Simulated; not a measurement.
# Ir6Na2B8, a composed functional: a self-consistent calculation at fixed positions

Program: an electronic-structure code (development build), plane waves with its own PAW datasets. The cell is a known structure type with other elements put in, at an estimated volume. It was generated, and needn't be a real material.

## Input

Lengths are in Å, energies in eV and positions fractional. Keys for the starting density, mixing and convergence are left out.

```yaml
crystal:
  lattice:
    - [7.59889552, 0.0, 0.0]
    - [-3.79944726, 6.5808367, 0.0]
    - [0.0, 0.0, 3.5105127]
  atoms:
    - { symbol: Ir, position: [0.0734, 0.3285, 0.25] }
    - { symbol: Ir, position: [0.7449, 0.0734, 0.75] }
    - { symbol: Ir, position: [0.6715, 0.7449, 0.25] }
    - { symbol: Ir, position: [0.9266, 0.6715, 0.75] }
    - { symbol: Ir, position: [0.2551, 0.9266, 0.25] }
    - { symbol: Ir, position: [0.3285, 0.2551, 0.75] }
    - { symbol: Na, position: [0.3333, 0.6667, 0.75] }
    - { symbol: Na, position: [0.6666, 0.3333, 0.25] }
    - { symbol: B, position: [0.0, 0.0, 0.0] }
    - { symbol: B, position: [0.0, 0.0, 0.5] }
    - { symbol: B, position: [0.395, 0.439, 0.25] }
    - { symbol: B, position: [0.956, 0.395, 0.75] }
    - { symbol: B, position: [0.561, 0.956, 0.25] }
    - { symbol: B, position: [0.605, 0.561, 0.75] }
    - { symbol: B, position: [0.044, 0.605, 0.25] }
    - { symbol: B, position: [0.439, 0.044, 0.75] }
kpoints:
  mp_grid: { grid: [3, 3, 5], shift: [0.0, 0.0, 0.0] }
magnetization:
  spin_polarized: false
scf:
  occupations: { method: gaussian, width: 0.0888 }
  lower_state_search: "off"
hamiltonian:
  pseudopotentials: { kind: paw }
  xc: { exchange: rpbe, correlation: lyp }
basis:
  ecutwfc: 420
```

## Result

- Free energy: -75843.8849 eV per cell, -4740.2428 eV per atom (its zero depends on the PAW datasets)
- Energy extrapolated to zero smearing: -75843.8761 eV per cell
- Valence electrons: 144
- k-points at the start of the run: 15
- Spin: not polarised

Electrons near each atom are the smooth valence density's integral over a sphere (radii in Å: Ir 1.40, Na 1.40, B 1.15). The spheres may overlap, only waves up to 11 Å⁻¹ are summed, and the values aren't ionic charges.

| Atom | Electrons |
|---|---|
| Ir 1 | 16.37 |
| Ir 2 | 16.37 |
| Ir 3 | 16.37 |
| Ir 4 | 16.37 |
| Ir 5 | 16.37 |
| Ir 6 | 16.37 |
| Na 7 | 8.71 |
| Na 8 | 8.71 |
| B 9 | 3.11 |
| B 10 | 3.11 |
| B 11 | 3.12 |
| B 12 | 3.11 |
| B 13 | 3.11 |
| B 14 | 3.12 |
| B 15 | 3.11 |
| B 16 | 3.11 |

Long-wave Fourier components of the smooth valence density, as its integral over the cell times exp(-iG·r), in electrons:

| h k l | d, Å | Re | Im |
|---|---|---|---|
| 1 0 0 | 6.581 | 4.61 | 0.00 |
| 0 1 0 | 6.581 | 4.61 | 0.00 |
| 1 -1 0 | 6.581 | 4.61 | 0.00 |
| 1 1 0 | 3.799 | -16.1 | 0.00 |
| 2 -1 0 | 3.799 | -16.1 | 0.01 |
| 1 -2 0 | 3.799 | -16.1 | 0.00 |
| 2 0 0 | 3.290 | -18.5 | 0.00 |
| 0 2 0 | 3.290 | -18.5 | 0.00 |
| 2 -2 0 | 3.290 | -18.5 | 0.00 |
| 1 0 1 | 3.097 | -1.47 | 0.00 |
| 1 0 -1 | 3.097 | 1.47 | 0.00 |
| 0 1 1 | 3.097 | 1.47 | 0.00 |
| 0 1 -1 | 3.097 | -1.47 | 0.00 |
| 1 -1 1 | 3.097 | 1.47 | 0.00 |

This state isn't known to be the ground state.
